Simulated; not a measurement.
# Cl8Ag2Au2, PBE: a self-consistent calculation at fixed positions

Program: an electronic-structure code (development build), plane waves with its own PAW datasets. The cell is strained, with displaced atoms. It was generated, and needn't be a real material.

## Input

Lengths are in Å, energies in eV and positions fractional. Keys for the starting density, mixing and convergence are left out.

```yaml
crystal:
  lattice:
    - [-0.112469, 3.935581, -0.06861]
    - [2.929929, -2.14421, 5.396024]
    - [10.178248, 1.781572, -5.812915]
  atoms:
    - { symbol: Cl, position: [0.312777, 0.144148, 0.150997] }
    - { symbol: Cl, position: [0.826554, 0.353859, 0.357968] }
    - { symbol: Cl, position: [0.684114, 0.865727, 0.851767] }
    - { symbol: Cl, position: [0.161205, 0.629074, 0.653878] }
    - { symbol: Cl, position: [0.235078, 0.346508, 0.914404] }
    - { symbol: Cl, position: [0.314388, 0.159529, 0.599588] }
    - { symbol: Cl, position: [0.779997, 0.66973, 0.080893] }
    - { symbol: Cl, position: [0.706177, 0.818625, 0.413312] }
    - { symbol: Ag, position: [0.748179, 0.26488, 0.764231] }
    - { symbol: Ag, position: [0.245716, 0.73449, 0.256254] }
    - { symbol: Au, position: [0.018984, 0.973379, 0.997131] }
    - { symbol: Au, position: [0.490659, 0.505673, 0.492609] }
kpoints:
  mp_grid: { grid: [5, 3, 2], shift: [0.0, 0.5, 0.5] }
magnetization:
  spin_polarized: false
scf:
  occupations: { method: fermi_dirac }
  lower_state_search: "off"
hamiltonian:
  pseudopotentials: { kind: paw }
  xc: pbe
basis:
  ecutwfc: 420
```

## Result

- Free energy: -50118.7690 eV per cell, -4176.5641 eV per atom (its zero depends on the PAW datasets)
- Energy extrapolated to zero smearing: -50118.7471 eV per cell
- Valence electrons: 132
- k-points at the start of the run: 15
- Spin: not polarised

Electrons near each atom are the smooth valence density's integral over a sphere (radii in Å: Cl 1.28, Ag 1.40, Au 1.40). The spheres may overlap, only waves up to 11 Å⁻¹ are summed, and the values aren't ionic charges.

| Atom | Electrons |
|---|---|
| Cl 1 | 6.21 |
| Cl 2 | 6.20 |
| Cl 3 | 6.27 |
| Cl 4 | 6.16 |
| Cl 5 | 6.16 |
| Cl 6 | 6.14 |
| Cl 7 | 6.38 |
| Cl 8 | 6.37 |
| Ag 9 | 17.87 |
| Ag 10 | 17.85 |
| Au 11 | 18.15 |
| Au 12 | 17.98 |

Long-wave Fourier components of the smooth valence density, as its integral over the cell times exp(-iG·r), in electrons:

| h k l | d, Å | Re | Im |
|---|---|---|---|
| 0 0 1 | 11.745 | 1.26 | 0.31 |
| 0 1 0 | 6.074 | -4.09 | 3.34 |
| 0 0 2 | 5.873 | 2.93 | 6.45 |
| 0 1 -1 | 5.448 | 1.54 | -0.78 |
| 0 1 1 | 5.344 | 59.6 | 1.14 |
| 0 1 -2 | 4.272 | 1.24 | 5.51 |
| 0 1 2 | 4.173 | 2.48 | 1.68 |
| 0 0 3 | 3.915 | -0.51 | -1.65 |
| 1 -1 0 | 3.770 | 5.82 | -3.53 |
| 1 -1 1 | 3.740 | 3.08 | -5.52 |
| 1 0 0 | 3.653 | -0.59 | -2.10 |
| 1 0 1 | 3.611 | 5.26 | 0.42 |
| 1 -1 -1 | 3.456 | 10.7 | -3.58 |
| 1 -1 2 | 3.389 | 42.9 | -3.67 |

This state isn't known to be the ground state.
